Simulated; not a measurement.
# IrB, r2SCAN: a self-consistent calculation at fixed positions

Program: an electronic-structure code (development build), plane waves with its own PAW datasets. The system is an isolated atom, molecule or cluster in a periodic box.

## Input

Lengths are in Å, energies in eV and positions fractional. Keys for the starting density, mixing and convergence are left out.

```yaml
crystal:
  lattice:
    - [12.28572, 0.0, 0.0]
    - [0.0, 12.054004, 0.0]
    - [0.0, 0.0, 9.301021]
  atoms:
    - { symbol: Ir, position: [0.353341, 0.488963, 0.313255] }
    - { symbol: B, position: [0.180604, 0.53155, 0.345323] }
kpoints:
  mp_grid: { grid: [1, 1, 1], shift: [0.0, 0.0, 0.0] }
magnetization:
  spin_polarized: false
scf:
  occupations: { method: fermi_dirac }
  lower_state_search: "off"
hamiltonian:
  pseudopotentials: { kind: paw }
  xc: r2scan
basis:
  ecutwfc: 500
```

## Result

- Free energy: -12094.9530 eV per cell, -6047.4765 eV per atom (its zero depends on the PAW datasets)
- Energy extrapolated to zero smearing: -12094.7813 eV per cell
- Valence electrons: 20
- k-points at the start of the run: 1
- Spin: not polarised

Electrons near each atom are the smooth valence density's integral over a sphere (radii in Å: Ir 1.40, B 1.15). The spheres may overlap, only waves up to 11 Å⁻¹ are summed, and the values aren't ionic charges.

| Atom | Electrons |
|---|---|
| Ir 1 | 15.56 |
| B 2 | 2.08 |

Long-wave Fourier components of the smooth valence density, as its integral over the cell times exp(-iG·r), in electrons:

| h k l | d, Å | Re | Im |
|---|---|---|---|
| 1 0 0 | 12.286 | -8.60 | -15.7 |
| 0 1 0 | 12.054 | -19.1 | -0.54 |
| 0 0 1 | 9.301 | -7.73 | -16.9 |
| 1 1 0 | 8.604 | 7.94 | 15.8 |
| 1 -1 0 | 8.604 | 8.70 | 14.1 |
| 1 0 1 | 7.416 | -10.3 | 13.7 |
| 1 0 -1 | 7.416 | 16.2 | -1.51 |
| 0 1 1 | 7.364 | 6.84 | 16.3 |
| 0 1 -1 | 7.364 | 7.92 | -16.1 |
| 1 1 1 | 6.316 | 10.6 | -13.2 |
| 1 1 -1 | 6.316 | -16.2 | 0.81 |
| 1 -1 1 | 6.316 | 9.03 | -13.2 |
| 1 -1 -1 | 6.316 | -14.9 | 2.29 |
| 2 0 0 | 6.143 | -5.65 | 12.4 |

This state isn't known to be the ground state.
